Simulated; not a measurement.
# HoCo3B2, r2SCAN: a self-consistent calculation at fixed positions

Program: an electronic-structure code (development build), plane waves with its own PAW datasets. The cell is disordered. It was generated, and needn't be a real material.

## Input

Lengths are in Å, energies in eV and positions fractional. Keys for the starting density, mixing and convergence are left out.

```yaml
crystal:
  lattice:
    - [3.94057, 0.401358, -0.343694]
    - [0.155406, 4.220269, 0.041748]
    - [-0.750293, 0.267088, 4.459643]
  atoms:
    - { symbol: Ho, position: [0.094335, 0.965349, 0.364854] }
    - { symbol: Co, position: [0.525704, 0.629213, 0.858592] }
    - { symbol: Co, position: [0.464086, 0.128517, 0.989249] }
    - { symbol: Co, position: [0.997243, 0.458544, 0.687251] }
    - { symbol: B, position: [0.522533, 0.467818, 0.290552] }
    - { symbol: B, position: [0.632258, 0.160147, 0.602091] }
kpoints:
  mp_grid: { grid: [5, 4, 4], shift: [0.5, 0.5, 0.5] }
magnetization:
  spin_polarized: false
scf:
  occupations: { method: fermi_dirac }
  lower_state_search: standard
hamiltonian:
  pseudopotentials: { kind: paw }
  xc: r2scan
basis:
  ecutwfc: 500
```

## Result

- Free energy: -27032.6940 eV per cell, -4505.4490 eV per atom (its zero depends on the PAW datasets)
- Energy extrapolated to zero smearing: -27032.4554 eV per cell
- Valence electrons: 78
- k-points at the start of the run: 40
- Spin: not polarised

Electrons near each atom are the smooth valence density's integral over a sphere (radii in Å: Ho 1.40, Co 1.39, B 1.15). The spheres may overlap, only waves up to 11 Å⁻¹ are summed, and the values aren't ionic charges.

| Atom | Electrons |
|---|---|
| Ho 1 | 19.29 |
| Co 2 | 17.26 |
| Co 3 | 17.40 |
| Co 4 | 17.15 |
| B 5 | 2.88 |
| B 6 | 2.96 |

Long-wave Fourier components of the smooth valence density, as its integral over the cell times exp(-iG·r), in electrons:

| h k l | d, Å | Re | Im |
|---|---|---|---|
| 0 0 1 | 4.372 | 5.01 | 12.6 |
| 0 1 0 | 4.163 | 1.17 | -2.29 |
| 1 0 0 | 3.809 | -3.59 | -7.73 |
| 1 0 -1 | 3.321 | -24.8 | 9.50 |
| 0 1 1 | 3.177 | -2.07 | -29.3 |
| 1 1 0 | 3.059 | -1.17 | -10.6 |
| 0 1 -1 | 2.875 | -0.18 | 22.0 |
| 1 1 -1 | 2.677 | -15.6 | 19.3 |
| 1 -1 0 | 2.614 | 0.25 | -9.53 |
| 1 0 1 | 2.566 | -35.5 | -3.51 |
| 1 -1 -1 | 2.522 | 13.2 | 10.6 |
| 1 1 1 | 2.365 | -2.47 | -10.4 |
| 0 0 2 | 2.186 | -0.78 | 14.1 |
| 1 0 -2 | 2.147 | -20.4 | 7.98 |

This state isn't known to be the ground state.
